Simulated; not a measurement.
# Pb2V2O6, r2SCAN: a self-consistent calculation at fixed positions

Program: an electronic-structure code (development build), plane waves with its own PAW datasets. The cell matches entry 4004042 of the Crystallography Open Database, at 0.984 times its volume per atom.

## Input

Lengths are in Å, energies in eV and positions fractional. Keys for the starting density, mixing and convergence are left out.

```yaml
crystal:
  lattice:
    - [3.78324851, 0.0, 4.65139728]
    - [0.0, 3.78324851, 0.0]
    - [3.78324851, 0.0, -4.65139728]
  atoms:
    - { symbol: Pb, position: [0.0, 0.0, 0.0] }
    - { symbol: Pb, position: [0.5, 0.0, 0.5] }
    - { symbol: V, position: [0.0334, 0.5, 0.4666], spin: 2.0 }
    - { symbol: V, position: [0.5334, 0.5, 0.9666], spin: -2.0 }
    - { symbol: O, position: [0.3551, 0.5, 0.1449] }
    - { symbol: O, position: [0.8551, 0.5, 0.6449] }
    - { symbol: O, position: [0.09445, 0.0, 0.40555] }
    - { symbol: O, position: [0.59445, 0.0, 0.90555] }
    - { symbol: O, position: [0.34445, 0.5, 0.65555] }
    - { symbol: O, position: [0.84445, 0.5, 0.15555] }
kpoints:
  mp_grid: { grid: [3, 5, 3], shift: [0.0, 0.0, 0.0] }
magnetization:
  spin_polarized: true
scf:
  occupations: { method: fermi_dirac }
hamiltonian:
  pseudopotentials: { kind: paw }
  xc: r2scan
basis:
  ecutwfc: 500
```

## Result

- Free energy: -33092.9770 eV per cell, -3309.2977 eV per atom (its zero depends on the PAW datasets)
- Energy extrapolated to zero smearing: -33092.9729 eV per cell
- Valence electrons: 90
- k-points at the start of the run: 12
- Spin: collinear
- Total spin moment of the cell: about 0.0 μB

Electrons near each atom are the smooth valence density's integral over a sphere (radii in Å: Pb 1.40, V 1.40, O 0.95). The spheres may overlap, only waves up to 11 Å⁻¹ are summed, and the values aren't ionic charges. The spin moments are the program's own, from other spheres that don't overlap.

| Atom | Electrons | Spin moment, μB |
|---|---|---|
| Pb 1 | 11.92 | 0.00 |
| Pb 2 | 11.92 | 0.00 |
| V 3 | 13.47 | 0.70 |
| V 4 | 13.47 | -0.70 |
| O 5 | 5.73 | 0.08 |
| O 6 | 5.73 | -0.08 |
| O 7 | 5.75 | 0.01 |
| O 8 | 5.75 | -0.01 |
| O 9 | 5.75 | 0.00 |
| O 10 | 5.75 | 0.00 |

Long-wave Fourier components of the smooth valence density, as its integral over the cell times exp(-iG·r), in electrons:

| h k l | d, Å | Re | Im |
|---|---|---|---|
| 1 0 -1 | 4.651 | -3.77 | 17.9 |
| 0 1 0 | 3.783 | -10.5 | 0.00 |
| 1 0 1 | 3.783 | -10.5 | 0.00 |
| 0 0 2 | 2.935 | 27.3 | -1.95 |
| 1 1 -1 | 2.935 | 27.3 | 1.95 |
| 1 -1 -1 | 2.935 | 27.3 | 1.95 |
| 2 0 0 | 2.935 | 27.3 | 1.95 |
| 1 1 1 | 2.675 | 19.8 | 0.00 |
| 1 -1 1 | 2.675 | 19.8 | 0.00 |
| 2 0 -2 | 2.326 | 2.96 | -23.9 |
| 2 1 0 | 2.319 | 6.02 | -15.4 |
| 2 -1 0 | 2.319 | 6.02 | -15.4 |
| 0 1 2 | 2.319 | 6.02 | 15.4 |
| 0 1 -2 | 2.319 | 6.02 | -15.4 |

This state isn't known to be the ground state.
